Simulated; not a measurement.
# CrO2Pt2, r2SCANh: a self-consistent calculation at fixed positions

Program: an electronic-structure code (development build), plane waves with its own PAW datasets. The cell is a known structure type with other elements put in, at an estimated volume. It was generated, and needn't be a real material.

## Input

Lengths are in Å, energies in eV and positions fractional. Keys for the starting density, mixing and convergence are left out.

```yaml
crystal:
  lattice:
    - [0.0, 2.876718, 0.0]
    - [4.356371, 0.0, 0.0]
    - [2.178186, 1.438359, -4.732797]
  atoms:
    - { symbol: Cr, position: [0.0, 0.0, 0.0], spin: 3.0 }
    - { symbol: O, position: [0.3627, 0.8627, 0.2746] }
    - { symbol: O, position: [0.6373, 0.1373, 0.7254] }
    - { symbol: Pt, position: [0.35758, 0.35758, 0.28484] }
    - { symbol: Pt, position: [0.64242, 0.64242, 0.71516] }
kpoints:
  mp_grid: { grid: [4, 3, 2], shift: [0, 0, 0] }
magnetization:
  spin_polarized: true
scf:
  occupations: { method: methfessel_paxton, width: 0.0146 }
hamiltonian:
  pseudopotentials: { kind: paw }
  xc: r2scanh
basis:
  ecutwfc: 500
```

## Result

The hybrid ran on the mesh above. Its free energy and density were then corrected to a 6×5×4 mesh, by adding the change that an r2SCAN run showed between the two meshes.

- Free energy: -29586.7657 eV per cell, -5917.3531 eV per atom (its zero depends on the PAW datasets)
- Valence electrons: 62
- k-points at the start of the run: 14
- Spin: collinear
- Total spin moment of the cell: about 3.2 μB

Electrons near each atom are the smooth valence density's integral over a sphere (radii in Å: Cr 1.40, O 0.95, Pt 1.40). The spheres may overlap, only waves up to 11 Å⁻¹ are summed, and the values aren't ionic charges. The spin moments are the program's own, from other spheres that don't overlap.

| Atom | Electrons | Spin moment, μB |
|---|---|---|
| Cr 1 | 14.04 | 2.53 |
| O 2 | 5.77 | 0.00 |
| O 3 | 5.77 | 0.00 |
| Pt 4 | 16.95 | 0.03 |
| Pt 5 | 16.95 | 0.03 |

Long-wave Fourier components of the smooth valence density, as its integral over the cell times exp(-iG·r), in electrons:

| h k l | d, Å | Re | Im |
|---|---|---|---|
| 0 0 1 | 4.733 | 3.79 | 0.00 |
| 0 1 0 | 3.957 | 0.59 | 0.00 |
| 0 1 1 | 3.957 | 0.59 | 0.00 |
| 1 0 0 | 2.752 | -9.09 | 0.00 |
| 1 0 1 | 2.752 | -9.09 | 0.00 |
| 0 1 2 | 2.555 | 18.1 | 0.00 |
| 0 1 -1 | 2.555 | 18.1 | 0.00 |
| 1 1 1 | 2.401 | 17.3 | 0.00 |
| 1 -1 0 | 2.401 | 17.4 | 0.00 |
| 0 0 2 | 2.366 | -14.3 | 0.00 |
| 0 2 1 | 2.178 | 29.1 | 0.00 |
| 1 1 0 | 2.141 | 5.07 | 0.00 |
| 1 1 2 | 2.141 | 5.07 | 0.00 |
| 1 -1 1 | 2.141 | 5.07 | 0.00 |

This state isn't known to be the ground state. A hybrid can settle in a wrong state on a partly filled d or f shell, so these values are doubtful.
